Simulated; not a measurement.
# Cu2Y2Ge2, PBE: a self-consistent calculation at fixed positions

Program: an electronic-structure code (development build), plane waves with its own PAW datasets. The cell is a known structure type with other elements put in, then strained and with its atoms displaced. It was generated, and needn't be a real material.

## Input

Lengths are in Å, energies in eV and positions fractional. Keys for the starting density, mixing and convergence are left out.

```yaml
crystal:
  lattice:
    - [2.222667, 3.797396, 0.025289]
    - [-2.143214, 3.751523, -0.006401]
    - [0.05294, 0.018218, 7.196487]
  atoms:
    - { symbol: Cu, position: [0.348841, 0.288308, 0.710515] }
    - { symbol: Cu, position: [0.64742, 0.690253, 0.225487] }
    - { symbol: "Y", position: [0.990299, 0.015345, 0.987193] }
    - { symbol: "Y", position: [0.990789, 0.982503, 0.488962] }
    - { symbol: Ge, position: [0.310618, 0.35, 0.273191] }
    - { symbol: Ge, position: [0.640306, 0.672454, 0.769579] }
kpoints:
  mp_grid: { grid: [5, 5, 3], shift: [0.5, 0.5, 0.0] }
magnetization:
  spin_polarized: false
scf:
  occupations: { method: fermi_dirac }
  lower_state_search: "off"
hamiltonian:
  pseudopotentials: { kind: paw }
  xc: pbe
basis:
  ecutwfc: 420
```

## Result

- Free energy: -29541.6190 eV per cell, -4923.6032 eV per atom (its zero depends on the PAW datasets)
- Energy extrapolated to zero smearing: -29541.6007 eV per cell
- Valence electrons: 88
- k-points at the start of the run: 38
- Spin: not polarised

Electrons near each atom are the smooth valence density's integral over a sphere (radii in Å: Cu 1.40, Y 1.40, Ge 1.40). The spheres may overlap, only waves up to 11 Å⁻¹ are summed, and the values aren't ionic charges.

| Atom | Electrons |
|---|---|
| Cu 1 | 18.61 |
| Cu 2 | 18.61 |
| Y 3 | 8.84 |
| Y 4 | 8.88 |
| Ge 5 | 13.09 |
| Ge 6 | 13.09 |

Long-wave Fourier components of the smooth valence density, as the integral over the cell of the density times exp(-iG·r), in electrons:

| h k l | d, Å | Re | Im |
|---|---|---|---|
| 0 0 1 | 7.196 | -1.97 | -0.19 |
| 1 0 0 | 3.813 | -16.7 | -1.15 |
| 1 1 0 | 3.774 | -15.7 | -1.47 |
| 0 1 0 | 3.745 | -8.11 | 0.26 |
| 0 0 2 | 3.598 | -36.8 | -4.61 |
| 1 0 1 | 3.391 | 7.20 | 5.17 |
| 1 1 1 | 3.349 | -4.30 | -8.68 |
| 1 0 -1 | 3.349 | -6.21 | 9.55 |
| 0 1 -1 | 3.336 | -10.9 | 3.68 |
| 1 1 -1 | 3.336 | 7.49 | -8.33 |
| 0 1 1 | 3.308 | 11.5 | 10.2 |
| 1 0 2 | 2.637 | 30.9 | 6.37 |
| 1 1 2 | 2.610 | 32.1 | 8.74 |
| 0 1 -2 | 2.608 | 27.5 | -2.88 |

This state isn't known to be the ground state.
